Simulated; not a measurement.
# Ru2TbGe2, r2SCAN: a self-consistent calculation at fixed positions

Program: an electronic-structure code (development build), plane waves with its own PAW datasets. The cell matches entry 1538031 of the Crystallography Open Database, at 0.970 times its volume per atom.

## Input

Lengths are in Å, energies in eV and positions fractional. Keys for the starting density, mixing and convergence are left out.

```yaml
crystal:
  lattice:
    - [-2.08941313, 2.08941313, 4.89014742]
    - [2.08941313, -2.08941313, 4.89014742]
    - [2.08941313, 2.08941313, -4.89014742]
  atoms:
    - { symbol: Ru, position: [0.75, 0.25, 0.5] }
    - { symbol: Ru, position: [0.25, 0.75, 0.5] }
    - { symbol: Tb, position: [0.0, 0.0, 0.0] }
    - { symbol: Ge, position: [0.369, 0.369, 0.0] }
    - { symbol: Ge, position: [0.631, 0.631, 0.0] }
kpoints:
  mp_grid: { grid: [5, 5, 6], shift: [0.0, 0.0, 0.0] }
magnetization:
  spin_polarized: true
scf:
  occupations: { method: cold, width: 0.1746 }
hamiltonian:
  pseudopotentials: { kind: paw }
  xc: r2scan
basis:
  ecutwfc: 500
```

## Result

- Free energy: -30347.5827 eV per cell, -6069.5165 eV per atom (its zero depends on the PAW datasets)
- Energy extrapolated to zero smearing: -30347.5854 eV per cell
- Valence electrons: 79
- k-points at the start of the run: 76 (the crystal's symmetry wasn't imposed)
- Spin: collinear
- Total spin moment of the cell: about 6.2 μB

Electrons near each atom are the smooth valence density's integral over a sphere (radii in Å: Ru 1.40, Tb 1.40, Ge 1.40). The spheres may overlap, only waves up to 11 Å⁻¹ are summed, and the values aren't ionic charges. The spin moments are the program's own, from other spheres that don't overlap.

| Atom | Electrons | Spin moment, μB |
|---|---|---|
| Ru 1 | 15.53 | 0.01 |
| Ru 2 | 15.53 | 0.01 |
| Tb 3 | 16.67 | 6.05 |
| Ge 4 | 13.67 | -0.01 |
| Ge 5 | 13.67 | -0.01 |

Long-wave Fourier components of the smooth valence density, as its integral over the cell times exp(-iG·r), in electrons:

| h k l | d, Å | Re | Im |
|---|---|---|---|
| 1 1 -1 | 4.890 | -13.0 | 0.00 |
| 0 1 0 | 3.843 | -1.37 | 0.00 |
| 0 1 -1 | 3.843 | -1.36 | 0.00 |
| 1 0 0 | 3.843 | -1.36 | 0.00 |
| 1 0 -1 | 3.843 | -1.37 | 0.00 |
| 0 0 1 | 2.955 | 11.4 | 0.00 |
| 1 -1 0 | 2.955 | 11.4 | 0.00 |
| 1 2 -2 | 2.570 | 23.8 | 0.00 |
| 1 2 -1 | 2.570 | 23.8 | 0.00 |
| 2 1 -2 | 2.570 | 23.8 | 0.00 |
| 2 1 -1 | 2.570 | 23.8 | 0.00 |
| 0 2 -1 | 2.529 | 24.7 | 0.00 |
| 1 1 0 | 2.529 | 24.7 | 0.00 |
| 1 1 -2 | 2.529 | 24.7 | 0.00 |

This state isn't known to be the ground state. An open f shell has many self-consistent states, and a run often ends in a higher one.
